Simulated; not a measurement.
# Cl6Rb2Ti, r2SCAN: a self-consistent calculation at fixed positions

Program: an electronic-structure code (development build), plane waves with its own PAW datasets. The cell is a known structure type with other elements put in, then strained and with its atoms displaced. It was generated, and needn't be a real material.

## Input

Lengths are in Å, energies in eV and positions fractional. Keys for the starting density, mixing and convergence are left out.

```yaml
crystal:
  lattice:
    - [0.043382, 5.106986, 5.049558]
    - [5.02705, 0.039611, 5.053329]
    - [4.975612, 5.05932, 0.091049]
  atoms:
    - { symbol: Cl, position: [0.757877, 0.23927, 0.237126] }
    - { symbol: Cl, position: [0.232369, 0.764254, 0.237652] }
    - { symbol: Cl, position: [0.21596, 0.767972, 0.751157] }
    - { symbol: Cl, position: [0.751786, 0.275843, 0.750718] }
    - { symbol: Cl, position: [0.243326, 0.250132, 0.751995] }
    - { symbol: Cl, position: [0.765178, 0.781833, 0.22214] }
    - { symbol: Rb, position: [0.24179, 0.266478, 0.253887] }
    - { symbol: Rb, position: [0.74539, 0.74613, 0.730624] }
    - { symbol: Ti, position: [0.017829, 0.996631, 0.997972] }
kpoints:
  mp_grid: { grid: [3, 3, 3], shift: [0.5, 0.0, 0.5] }
magnetization:
  spin_polarized: false
scf:
  occupations: { method: fermi_dirac }
  lower_state_search: "off"
hamiltonian:
  pseudopotentials: { kind: paw }
  xc: r2scan
basis:
  ecutwfc: 500
```

## Result

- Free energy: -15580.2472 eV per cell, -1731.1386 eV per atom (its zero depends on the PAW datasets)
- Energy extrapolated to zero smearing: -15580.2472 eV per cell
- Valence electrons: 72
- k-points at the start of the run: 14
- Spin: not polarised

Electrons near each atom are the smooth valence density's integral over a sphere (radii in Å: Cl 1.28, Rb 1.40, Ti 1.40). The spheres may overlap, only waves up to 11 Å⁻¹ are summed, and the values aren't ionic charges.

| Atom | Electrons |
|---|---|
| Cl 1 | 6.22 |
| Cl 2 | 6.24 |
| Cl 3 | 6.22 |
| Cl 4 | 6.20 |
| Cl 5 | 6.22 |
| Cl 6 | 6.24 |
| Rb 7 | 7.44 |
| Rb 8 | 7.45 |
| Ti 9 | 10.83 |

Long-wave Fourier components of the smooth valence density, as its integral over the cell times exp(-iG·r), in electrons:

| h k l | d, Å | Re | Im |
|---|---|---|---|
| 1 1 1 | 5.859 | 14.3 | -0.70 |
| 0 1 0 | 5.798 | 10.9 | 0.04 |
| 1 0 0 | 5.791 | 13.1 | -0.83 |
| 0 0 1 | 5.718 | 11.0 | 0.29 |
| 1 0 1 | 5.063 | 7.56 | -1.16 |
| 1 1 0 | 5.005 | 7.70 | 0.33 |
| 0 1 1 | 4.979 | 7.70 | -1.15 |
| 2 1 1 | 3.591 | 9.23 | 1.44 |
| 1 2 1 | 3.564 | 9.19 | -1.15 |
| 1 -1 0 | 3.553 | 9.56 | -2.05 |
| 1 1 2 | 3.547 | 9.26 | -0.40 |
| 0 1 -1 | 3.529 | 9.62 | 1.62 |
| 1 0 -1 | 3.497 | 9.47 | -0.42 |
| 2 1 2 | 3.063 | 3.51 | -1.73 |

This state isn't known to be the ground state.
